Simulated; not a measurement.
# IrIn8La2, PBE: a self-consistent calculation at fixed positions

Program: an electronic-structure code (development build), plane waves with its own PAW datasets. The cell is a crystal's, with a point defect. It was generated, and needn't be a real material.

## Input

Lengths are in Å, energies in eV and positions fractional. Keys for the starting density, mixing and convergence are left out.

```yaml
crystal:
  lattice:
    - [4.704406, 0.003989, -0.002235]
    - [0.003989, 4.699034, -0.006023]
    - [-0.005847, -0.015758, 12.388615]
  atoms:
    - { symbol: Ir, position: [0.03157, 0.987256, 0.493437] }
    - { symbol: In, position: [0.995828, 0.028658, 0.802526] }
    - { symbol: La, position: [0.98037, 0.997807, 0.196896] }
    - { symbol: In, position: [0.523053, 0.055119, 0.000711] }
    - { symbol: La, position: [0.030237, 0.545092, 0.989034] }
    - { symbol: In, position: [0.000985, 0.516017, 0.608233] }
    - { symbol: In, position: [0.500011, 0.003596, 0.621358] }
    - { symbol: In, position: [0.921556, 0.533425, 0.392795] }
    - { symbol: In, position: [0.526518, 0.995878, 0.380392] }
    - { symbol: In, position: [0.475914, 0.500098, 0.803352] }
    - { symbol: In, position: [0.481863, 0.494035, 0.209651] }
kpoints:
  mp_grid: { grid: [4, 4, 2], shift: [0.0, 0.0, 0.5] }
magnetization:
  spin_polarized: false
scf:
  occupations: { method: fermi_dirac }
  lower_state_search: "off"
hamiltonian:
  pseudopotentials: { kind: paw }
  xc: pbe
basis:
  ecutwfc: 420
```

## Result

- Free energy: -69220.2814 eV per cell, -6292.7529 eV per atom (its zero depends on the PAW datasets)
- Energy extrapolated to zero smearing: -69220.1859 eV per cell
- Valence electrons: 143
- k-points at the start of the run: 16
- Spin: not polarised

Electrons near each atom are the smooth valence density's integral over a sphere (radii in Å: Ir 1.40, In 1.40, La 1.40). The spheres may overlap, only waves up to 11 Å⁻¹ are summed, and the values aren't ionic charges.

| Atom | Electrons |
|---|---|
| Ir 1 | 16.08 |
| In 2 | 11.42 |
| La 3 | 8.31 |
| In 4 | 11.51 |
| La 5 | 8.31 |
| In 6 | 11.53 |
| In 7 | 11.47 |
| In 8 | 11.67 |
| In 9 | 11.62 |
| In 10 | 11.45 |
| In 11 | 11.52 |

Long-wave Fourier components of the smooth valence density, as its integral over the cell times exp(-iG·r), in electrons:

| h k l | d, Å | Re | Im |
|---|---|---|---|
| 0 0 1 | 12.389 | -16.7 | 1.96 |
| 0 0 2 | 6.194 | 6.48 | 5.47 |
| 1 0 0 | 4.704 | 6.02 | 2.26 |
| 0 1 0 | 4.699 | 13.5 | 0.66 |
| 1 0 -1 | 4.399 | -21.7 | -6.35 |
| 0 1 -1 | 4.397 | -12.1 | -7.64 |
| 1 0 1 | 4.397 | -11.9 | 1.59 |
| 0 1 1 | 4.390 | -7.54 | -3.54 |
| 0 0 3 | 4.130 | -4.17 | -0.72 |
| 0 1 -2 | 3.748 | 16.9 | 0.39 |
| 1 0 -2 | 3.748 | 18.9 | -1.77 |
| 1 0 2 | 3.745 | 9.60 | 1.96 |
| 0 1 2 | 3.739 | 15.1 | 2.68 |
| 1 1 0 | 3.327 | -3.93 | 6.54 |

This state isn't known to be the ground state.
